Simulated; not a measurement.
# Ge2Cd2Sr, HSE06 with spin-orbit coupling: a self-consistent calculation at fixed positions

Program: an electronic-structure code (development build), plane waves with its own PAW datasets. The cell is a known structure type with other elements put in, at an estimated volume. It was generated, and needn't be a real material.

## Input

Lengths are in Å, energies in eV and positions fractional. Keys for the starting density, mixing and convergence are left out.

```yaml
crystal:
  lattice:
    - [0.0, 4.537643, 0.0]
    - [4.537643, 0.0, 0.0]
    - [2.268822, 2.268822, -5.531846]
  atoms:
    - { symbol: Ge, position: [0.386, 0.386, 0.228] }
    - { symbol: Ge, position: [0.614, 0.614, 0.772] }
    - { symbol: Cd, position: [0.75, 0.25, 0.5] }
    - { symbol: Cd, position: [0.25, 0.75, 0.5] }
    - { symbol: Sr, position: [0.0, 0.0, 0.0] }
kpoints:
  mp_grid: { grid: [3, 3, 2], shift: [0, 0, 0] }
magnetization:
  noncollinear: true
  spin_orbit: true
scf:
  occupations: { method: fermi_dirac }
hamiltonian:
  pseudopotentials: { kind: paw_fr }
  xc: hse06
basis:
  ecutwfc: 420
```

## Result

The hybrid ran on the mesh above. Its free energy and density were then corrected to a 4×4×3 mesh, by adding the change that a PBE run showed between the two meshes.

- Free energy: -28652.2626 eV per cell, -5730.4525 eV per atom (its zero depends on the PAW datasets)
- Valence electrons: 78
- k-points at the start of the run: 8
- Spin: spinor wavefunctions, with every site's spin moment under 0.01 μB

Electrons near each atom are the smooth valence density's integral over a sphere (radii in Å: Ge 1.40, Cd 1.40, Sr 1.40). The spheres may overlap, only waves up to 11 Å⁻¹ are summed, and the values aren't ionic charges.

| Atom | Electrons |
|---|---|
| Ge 1 | 13.02 |
| Ge 2 | 13.02 |
| Cd 3 | 18.86 |
| Cd 4 | 18.86 |
| Sr 5 | 8.00 |

Long-wave Fourier components of the smooth valence density, as its integral over the cell times exp(-iG·r), in electrons:

| h k l | d, Å | Re | Im |
|---|---|---|---|
| 0 0 1 | 5.532 | -24.1 | 0.00 |
| 0 1 1 | 4.198 | -10.9 | 0.00 |
| 1 0 0 | 4.198 | -10.8 | 0.00 |
| 0 1 0 | 4.198 | -10.8 | 0.00 |
| 1 0 1 | 4.198 | -10.9 | 0.00 |
| 1 1 1 | 3.209 | -3.15 | 0.00 |
| 1 -1 0 | 3.209 | -3.18 | 0.00 |
| 0 1 2 | 2.862 | 14.7 | 0.00 |
| 1 0 -1 | 2.862 | 14.7 | 0.00 |
| 0 1 -1 | 2.862 | 14.7 | 0.00 |
| 1 0 2 | 2.862 | 14.7 | 0.00 |
| 1 1 0 | 2.776 | 32.2 | 0.00 |
| 1 1 2 | 2.776 | 32.2 | 0.00 |
| 1 -1 1 | 2.776 | 32.2 | 0.00 |

This state isn't known to be the ground state.
